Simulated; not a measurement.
# I4Nb4Se4, a composed functional: a self-consistent calculation at fixed positions

Program: an electronic-structure code (development build), plane waves with its own PAW datasets. The cell is strained, with displaced atoms. It was generated, and needn't be a real material.

## Input

Lengths are in Å, energies in eV and positions fractional. Keys for the starting density, mixing and convergence are left out.

```yaml
crystal:
  lattice:
    - [-0.054396, 5.16283, 5.247325]
    - [5.247584, 0.002389, 5.19054]
    - [5.213214, 5.071674, 0.03676]
  atoms:
    - { symbol: I, position: [0.178771, 0.115737, 0.080366] }
    - { symbol: I, position: [0.643013, 0.135005, 0.103946] }
    - { symbol: I, position: [0.12127, 0.120093, 0.640386] }
    - { symbol: I, position: [0.101012, 0.630148, 0.136745] }
    - { symbol: Nb, position: [0.441438, 0.36102, 0.433757] }
    - { symbol: Nb, position: [0.821173, 0.369511, 0.425164] }
    - { symbol: Nb, position: [0.421975, 0.392391, 0.781448] }
    - { symbol: Nb, position: [0.410328, 0.798858, 0.414734] }
    - { symbol: Se, position: [0.628535, 0.668214, 0.603049] }
    - { symbol: Se, position: [0.149093, 0.622371, 0.578921] }
    - { symbol: Se, position: [0.60272, 0.611947, 0.175608] }
    - { symbol: Se, position: [0.652853, 0.099722, 0.666265] }
kpoints:
  mp_grid: { grid: [3, 3, 3], shift: [0.5, 0.0, 0.5] }
magnetization:
  spin_polarized: false
scf:
  occupations: { method: cold, width: 0.1531 }
  lower_state_search: "off"
hamiltonian:
  pseudopotentials: { kind: paw }
  xc: { exchange: r2scan, correlation: pbe }
basis:
  ecutwfc: 500
```

## Result

- Free energy: -70277.6065 eV per cell, -5856.4672 eV per atom (its zero depends on the PAW datasets)
- Energy extrapolated to zero smearing: -70277.6065 eV per cell
- Valence electrons: 184
- k-points at the start of the run: 14
- Spin: not polarised

Electrons near each atom are the smooth valence density's integral over a sphere (radii in Å: I 1.40, Nb 1.40, Se 1.40). The spheres may overlap, only waves up to 11 Å⁻¹ are summed, and the values aren't ionic charges.

| Atom | Electrons |
|---|---|
| I 1 | 15.23 |
| I 2 | 15.23 |
| I 3 | 15.28 |
| I 4 | 15.19 |
| Nb 5 | 12.16 |
| Nb 6 | 11.76 |
| Nb 7 | 11.95 |
| Nb 8 | 12.06 |
| Se 9 | 15.59 |
| Se 10 | 15.64 |
| Se 11 | 15.87 |
| Se 12 | 15.87 |

Long-wave Fourier components of the smooth valence density, as its integral over the cell times exp(-iG·r), in electrons:

| h k l | d, Å | Re | Im |
|---|---|---|---|
| 1 0 0 | 6.072 | -25.7 | -6.27 |
| 1 1 1 | 5.988 | -23.2 | 11.0 |
| 0 1 0 | 5.983 | -15.0 | -9.27 |
| 0 0 1 | 5.930 | -26.7 | -4.71 |
| 0 1 1 | 5.257 | 27.9 | 1.70 |
| 1 1 0 | 5.200 | 12.6 | 0.96 |
| 1 0 1 | 5.115 | 12.4 | -2.78 |
| 1 0 -1 | 3.704 | 5.24 | -2.66 |
| 1 -1 0 | 3.698 | 1.01 | 0.84 |
| 1 2 1 | 3.690 | 3.44 | 8.49 |
| 2 1 1 | 3.680 | 4.85 | 6.70 |
| 1 1 2 | 3.635 | 4.97 | 0.53 |
| 0 1 -1 | 3.614 | 2.90 | -18.3 |
| 1 -1 -1 | 3.183 | 11.5 | -19.2 |

This state isn't known to be the ground state.
